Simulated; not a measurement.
# Ti2O2Cl2H2, r2SCAN +U: a self-consistent calculation at fixed positions

Program: an electronic-structure code (development build), plane waves with its own PAW datasets. The cell is a known structure type with other elements put in, at an estimated volume. It was generated, and needn't be a real material.

## Input

Lengths are in Å, energies in eV and positions fractional. Keys for the starting density, mixing and convergence are left out.

```yaml
crystal:
  lattice:
    - [3.427767, 0.0, 0.0]
    - [-1.713883, 2.968533, 0.0]
    - [0.0, 0.0, 9.568808]
  atoms:
    - { symbol: Ti, position: [0.3333, 0.6667, 0.00791], spin: 1.0 }
    - { symbol: Ti, position: [0.6666, 0.3333, 0.50791], spin: -1.0 }
    - { symbol: O, position: [0.0, 0.0, 0.0892] }
    - { symbol: O, position: [0.0, 0.0, 0.5892] }
    - { symbol: Cl, position: [0.3333, 0.6667, 0.3433] }
    - { symbol: Cl, position: [0.6666, 0.3333, 0.8433] }
    - { symbol: H, position: [0.0, 0.0, 0.18] }
    - { symbol: H, position: [0.0, 0.0, 0.68] }
kpoints:
  mp_grid: { grid: [6, 6, 2], shift: [0.0, 0.0, 0.5] }
magnetization:
  spin_polarized: true
scf:
  occupations: { method: fermi_dirac, width: 0.0225 }
hamiltonian:
  pseudopotentials: { kind: paw }
  xc: r2scan
  hubbard:
    projectors: all-electron-ortho-atomic
    sites: [{ species: Ti, l: d, u_eff: 3.4 }, { species: O, l: p, u_eff: 0.0 }]
    v: [{ species: [Ti, O], l: [d, p], v: 1.33, r_cut: 2.551 }]
basis:
  ecutwfc: 500
```

## Result

- Free energy: -8350.3421 eV per cell, -1043.7928 eV per atom (its zero depends on the PAW datasets)
- Energy extrapolated to zero smearing: -8350.3421 eV per cell
- Valence electrons: 52
- k-points at the start of the run: 36
- Spin: collinear
- Total spin moment of the cell: about 0.0 μB

Electrons near each atom are the smooth valence density's integral over a sphere (radii in Å: Ti 1.40, O 0.95, Cl 1.28, H 0.66). The spheres may overlap, only waves up to 11 Å⁻¹ are summed, and the values aren't ionic charges. The spin moments are the program's own, from other spheres that don't overlap.

| Atom | Electrons | Spin moment, μB |
|---|---|---|
| Ti 1 | 11.04 | 1.38 |
| Ti 2 | 11.04 | -1.38 |
| O 3 | 6.05 | 0.01 |
| O 4 | 6.05 | -0.01 |
| Cl 5 | 6.39 | -0.02 |
| Cl 6 | 6.39 | 0.02 |
| H 7 | 1.36 | 0.00 |
| H 8 | 1.36 | 0.00 |

Long-wave Fourier components of the smooth valence density, as its integral over the cell times exp(-iG·r), in electrons:

| h k l | d, Å | Re | Im |
|---|---|---|---|
| 0 0 2 | 4.784 | 18.7 | -2.89 |
| 1 0 0 | 2.969 | -0.69 | 0.00 |
| 1 -1 0 | 2.969 | -0.69 | 0.00 |
| 0 1 0 | 2.969 | -0.69 | 0.00 |
| 1 0 1 | 2.835 | -5.26 | -9.04 |
| 1 0 -1 | 2.835 | 5.26 | -9.04 |
| 1 -1 1 | 2.835 | 5.26 | 9.04 |
| 1 -1 -1 | 2.835 | -5.26 | 9.04 |
| 0 1 1 | 2.835 | 5.26 | 9.04 |
| 0 1 -1 | 2.835 | -5.26 | 9.04 |
| 1 0 2 | 2.522 | -2.40 | -9.71 |
| 1 0 -2 | 2.522 | -2.40 | 9.71 |
| 1 -1 2 | 2.522 | -2.40 | -9.71 |
| 1 -1 -2 | 2.522 | -2.40 | 9.71 |

This state isn't known to be the ground state.
